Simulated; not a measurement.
# Ba2Zr2F12, PBE: a self-consistent calculation at fixed positions

Program: an electronic-structure code (development build), plane waves with its own PAW datasets. The cell is disordered. It was generated, and needn't be a real material.

## Input

Lengths are in Å, energies in eV and positions fractional. Keys for the starting density, mixing and convergence are left out.

```yaml
crystal:
  lattice:
    - [5.462286, 0.311461, -1.468445]
    - [-1.004872, 7.310072, -0.475616]
    - [0.868715, 0.291869, 6.322994]
  atoms:
    - { symbol: Ba, position: [0.718029, 0.36613, 0.542989] }
    - { symbol: Ba, position: [0.086634, 0.991345, 0.300397] }
    - { symbol: Zr, position: [0.503151, 0.572867, 0.009056] }
    - { symbol: Zr, position: [0.62641, 0.878838, 0.643591] }
    - { symbol: F, position: [0.263058, 0.236131, 0.655982] }
    - { symbol: F, position: [0.585237, 0.040983, 0.272089] }
    - { symbol: F, position: [0.367017, 0.984979, 0.958808] }
    - { symbol: F, position: [0.183559, 0.314306, 0.07458] }
    - { symbol: F, position: [0.675047, 0.044505, 0.011722] }
    - { symbol: F, position: [0.474701, 0.220966, 0.037573] }
    - { symbol: F, position: [0.040044, 0.523741, 0.914142] }
    - { symbol: F, position: [0.115404, 0.771104, 0.689257] }
    - { symbol: F, position: [0.359547, 0.676826, 0.357644] }
    - { symbol: F, position: [0.885634, 0.227253, 0.975381] }
    - { symbol: F, position: [0.134288, 0.019113, 0.753674] }
    - { symbol: F, position: [0.07363, 0.624287, 0.434151] }
kpoints:
  mp_grid: { grid: [3, 3, 3], shift: [0.0, 0.0, 0.0] }
magnetization:
  spin_polarized: false
scf:
  occupations: { method: fermi_dirac }
  lower_state_search: "off"
hamiltonian:
  pseudopotentials: { kind: paw }
  xc: pbe
basis:
  ecutwfc: 420
```

## Result

- Free energy: -29949.7422 eV per cell, -1871.8589 eV per atom (its zero depends on the PAW datasets)
- Energy extrapolated to zero smearing: -29949.5211 eV per cell
- Valence electrons: 128
- k-points at the start of the run: 14
- Spin: not polarised

Electrons near each atom are the smooth valence density's integral over a sphere (radii in Å: Ba 1.40, Zr 1.40, F 0.96). The spheres may overlap, only waves up to 11 Å⁻¹ are summed, and the values aren't ionic charges.

| Atom | Electrons |
|---|---|
| Ba 1 | 7.29 |
| Ba 2 | 7.30 |
| Zr 3 | 9.48 |
| Zr 4 | 9.55 |
| F 5 | 6.61 |
| F 6 | 6.67 |
| F 7 | 6.63 |
| F 8 | 6.56 |
| F 9 | 6.64 |
| F 10 | 6.60 |
| F 11 | 6.60 |
| F 12 | 6.57 |
| F 13 | 6.62 |
| F 14 | 6.57 |
| F 15 | 6.57 |
| F 16 | 6.63 |

Long-wave Fourier components of the smooth valence density, as its integral over the cell times exp(-iG·r), in electrons:

| h k l | d, Å | Re | Im |
|---|---|---|---|
| 0 1 0 | 7.373 | 13.7 | -5.49 |
| 0 0 1 | 6.334 | 14.7 | 7.17 |
| 1 0 0 | 5.610 | -5.98 | -14.2 |
| 0 1 -1 | 4.915 | 3.83 | -22.4 |
| 0 1 1 | 4.702 | -0.14 | -17.2 |
| 1 -1 0 | 4.612 | -13.1 | 3.43 |
| 1 0 -1 | 4.488 | -11.0 | -8.73 |
| 1 1 0 | 4.331 | -3.95 | 4.43 |
| 1 0 1 | 3.960 | -5.81 | 9.42 |
| 1 -1 -1 | 3.869 | -7.66 | 2.56 |
| 1 1 -1 | 3.800 | -13.6 | 3.57 |
| 0 2 0 | 3.687 | 5.64 | -11.4 |
| 1 -1 1 | 3.602 | 8.63 | 12.7 |
| 1 1 1 | 3.386 | 1.46 | -7.29 |

This state isn't known to be the ground state.
